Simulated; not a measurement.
# Li2O2CuCl, B3LYP: a self-consistent calculation at fixed positions

Program: an electronic-structure code (development build), plane waves with its own PAW datasets. The cell is a crystal's, with a point defect. It was generated, and needn't be a real material.

## Input

Lengths are in Å, energies in eV and positions fractional. Keys for the starting density, mixing and convergence are left out.

```yaml
crystal:
  lattice:
    - [-0.004435, 3.278609, 0.001825]
    - [4.152403, -0.005671, 0.005568]
    - [2.066838, 1.633473, -5.315041]
  atoms:
    - { symbol: Li, position: [0.703212, 0.711324, 0.574561] }
    - { symbol: Li, position: [0.274262, 0.275241, 0.438481] }
    - { symbol: O, position: [0.652664, 0.160909, 0.72235] }
    - { symbol: O, position: [0.355742, 0.845763, 0.283298] }
    - { symbol: Cu, position: [0.008996, 0.004027, 0.996207], spin: 1.0 }
    - { symbol: Cl, position: [0.386544, 0.607387, 0.97819] }
kpoints:
  mp_grid: { grid: [6, 5, 4], shift: [0, 0, 0] }
magnetization:
  spin_polarized: true
scf:
  occupations: { method: fermi_dirac }
hamiltonian:
  pseudopotentials: { kind: paw }
  xc: b3lyp
basis:
  ecutwfc: 420
```

## Result

- Free energy: -9265.4828 eV per cell, -1544.2471 eV per atom (its zero depends on the PAW datasets)
- Energy extrapolated to zero smearing: -9265.4824 eV per cell
- Valence electrons: 44
- k-points at the start of the run: 62
- Spin: collinear
- Total spin moment of the cell: about 2.0 μB

Electrons near each atom are the smooth valence density's integral over a sphere (radii in Å: Li 1.40, O 0.95, Cu 1.40, Cl 1.28). The spheres may overlap, only waves up to 11 Å⁻¹ are summed, and the values aren't ionic charges. The spin moments are the program's own, from other spheres that don't overlap.

| Atom | Electrons | Spin moment, μB |
|---|---|---|
| Li 1 | 2.98 | 0.01 |
| Li 2 | 2.80 | 0.00 |
| O 3 | 5.56 | 0.55 |
| O 4 | 5.55 | 0.48 |
| Cu 5 | 18.57 | 0.59 |
| Cl 6 | 6.42 | 0.25 |

Long-wave Fourier components of the smooth valence density, as its integral over the cell times exp(-iG·r), in electrons:

| h k l | d, Å | Re | Im |
|---|---|---|---|
| 0 0 1 | 5.319 | 16.2 | 1.38 |
| 0 1 0 | 3.872 | 17.0 | 2.37 |
| 0 1 1 | 3.865 | 18.2 | 2.00 |
| 1 0 0 | 3.134 | 5.57 | -3.23 |
| 1 0 1 | 3.132 | 5.28 | -3.04 |
| 0 1 -1 | 2.700 | 5.94 | 1.74 |
| 0 1 2 | 2.693 | 6.23 | 1.74 |
| 0 0 2 | 2.659 | 11.0 | 1.54 |
| 1 -1 0 | 2.577 | 9.51 | 2.38 |
| 1 1 1 | 2.570 | 11.7 | 0.56 |
| 1 0 -1 | 2.409 | 19.8 | -2.16 |
| 1 0 2 | 2.406 | 20.2 | -2.47 |
| 1 -1 1 | 2.320 | 11.6 | 2.03 |
| 1 -1 -1 | 2.318 | 11.4 | 1.10 |

This state isn't known to be the ground state.
